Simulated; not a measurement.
# OCH4, r2SCAN: a self-consistent calculation at fixed positions

Program: an electronic-structure code (development build), plane waves with its own PAW datasets. The system is an isolated atom, molecule or cluster in a periodic box.

## Input

Lengths are in Å, energies in eV and positions fractional. Keys for the starting density, mixing and convergence are left out.

```yaml
crystal:
  lattice:
    - [10.236198, 0.0, 0.0]
    - [0.0, 10.492944, 0.0]
    - [0.0, 0.0, 10.363542]
  atoms:
    - { symbol: O, position: [0.414119767, 0.464386766, 0.469816947] }
    - { symbol: C, position: [0.527537549, 0.520453472, 0.520312739] }
    - { symbol: H, position: [0.441849511, 0.403986888, 0.409031171] }
    - { symbol: H, position: [0.500033263, 0.596013112, 0.590968829] }
    - { symbol: H, position: [0.584367687, 0.561555834, 0.446449226] }
    - { symbol: H, position: [0.585880233, 0.450042029, 0.571264769] }
kpoints:
  mp_grid: { grid: [1, 1, 1], shift: [0.0, 0.0, 0.0] }
magnetization:
  spin_polarized: false
scf:
  occupations: { method: fermi_dirac }
  lower_state_search: "off"
hamiltonian:
  pseudopotentials: { kind: paw }
  xc: r2scan
basis:
  ecutwfc: 500
```

## Result

- Free energy: -883.8063 eV per cell, -147.3011 eV per atom (its zero depends on the PAW datasets)
- Energy extrapolated to zero smearing: -883.8063 eV per cell
- Valence electrons: 14
- k-points at the start of the run: 1
- Spin: not polarised

Electrons near each atom are the smooth valence density's integral over a sphere (radii in Å: O 0.95, C 1.06, H 0.66). The spheres may overlap, only waves up to 11 Å⁻¹ are summed, and the values aren't ionic charges.

| Atom | Electrons |
|---|---|
| O 1 | 6.03 |
| C 2 | 4.83 |
| H 3 | 1.14 |
| H 4 | 0.86 |
| H 5 | 0.94 |
| H 6 | 0.90 |

Long-wave Fourier components of the smooth valence density, as its integral over the cell times exp(-iG·r), in electrons:

| h k l | d, Å | Re | Im |
|---|---|---|---|
| 0 1 0 | 10.493 | -12.9 | -0.70 |
| 0 0 1 | 10.364 | -13.0 | -0.46 |
| 1 0 0 | 10.236 | -12.2 | -1.86 |
| 0 1 1 | 7.373 | 11.5 | 1.14 |
| 0 1 -1 | 7.373 | 12.5 | 0.23 |
| 1 1 0 | 7.327 | 10.3 | 2.23 |
| 1 -1 0 | 7.327 | 12.2 | 1.28 |
| 1 0 1 | 7.283 | 10.4 | 2.08 |
| 1 0 -1 | 7.283 | 12.2 | 1.50 |
| 1 1 1 | 5.983 | -8.25 | -2.18 |
| 1 1 -1 | 5.983 | -10.8 | -2.15 |
| 1 -1 1 | 5.983 | -11.0 | -1.79 |
| 1 -1 -1 | 5.983 | -11.6 | -0.64 |
| 0 2 0 | 5.247 | 10.2 | 1.33 |

This state isn't known to be the ground state.
